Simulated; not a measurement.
# AuY, PBE: a self-consistent calculation at fixed positions

Program: an electronic-structure code (development build), plane waves with its own PAW datasets. The cell is a known structure type with other elements put in, at an estimated volume. It was generated, and needn't be a real material.

## Input

Lengths are in Å, energies in eV and positions fractional. Keys for the starting density, mixing and convergence are left out.

```yaml
crystal:
  lattice:
    - [0.0, 2.884972, 2.884972]
    - [2.884972, 0.0, 2.884972]
    - [2.884972, 2.884972, 0.0]
  atoms:
    - { symbol: Au, position: [0.0, 0.0, 0.0] }
    - { symbol: "Y", position: [0.5, 0.5, 0.5] }
kpoints:
  mp_grid: { grid: [5, 5, 5], shift: [0.0, 0.0, 0.0] }
magnetization:
  spin_polarized: false
scf:
  occupations: { method: fermi_dirac }
  lower_state_search: "off"
hamiltonian:
  pseudopotentials: { kind: paw }
  xc: pbe
basis:
  ecutwfc: 420
```

## Result

- Free energy: -16999.4309 eV per cell, -8499.7155 eV per atom (its zero depends on the PAW datasets)
- Energy extrapolated to zero smearing: -16999.4052 eV per cell
- Valence electrons: 30
- k-points at the start of the run: 10
- Spin: not polarised

Electrons near each atom are the smooth valence density's integral over a sphere (radii in Å: Au 1.40, Y 1.40). The spheres may overlap, only waves up to 11 Å⁻¹ are summed, and the values aren't ionic charges.

| Atom | Electrons |
|---|---|
| Au 1 | 18.00 |
| Y 2 | 8.90 |

Long-wave Fourier components of the smooth valence density, as the integral over the cell of the density times exp(-iG·r), in electrons:

| h k l | d, Å | Re | Im |
|---|---|---|---|
| 0 0 1 | 3.331 | 6.91 | 0.00 |
| 0 1 0 | 3.331 | 6.91 | 0.00 |
| 1 0 0 | 3.331 | 6.91 | 0.00 |
| 1 1 1 | 3.331 | 6.91 | 0.00 |
| 0 1 1 | 2.885 | 16.2 | 0.00 |
| 1 0 1 | 2.885 | 16.2 | 0.00 |
| 1 1 0 | 2.885 | 16.2 | 0.00 |
| 0 1 -1 | 2.040 | 10.2 | 0.00 |
| 1 0 -1 | 2.040 | 10.2 | 0.00 |
| 1 1 2 | 2.040 | 10.2 | 0.00 |
| 1 2 1 | 2.040 | 10.2 | 0.00 |
| 1 -1 0 | 2.040 | 10.2 | 0.00 |
| 2 1 1 | 2.040 | 10.2 | 0.00 |
| 0 1 2 | 1.740 | 3.28 | 0.00 |

This state isn't known to be the ground state.
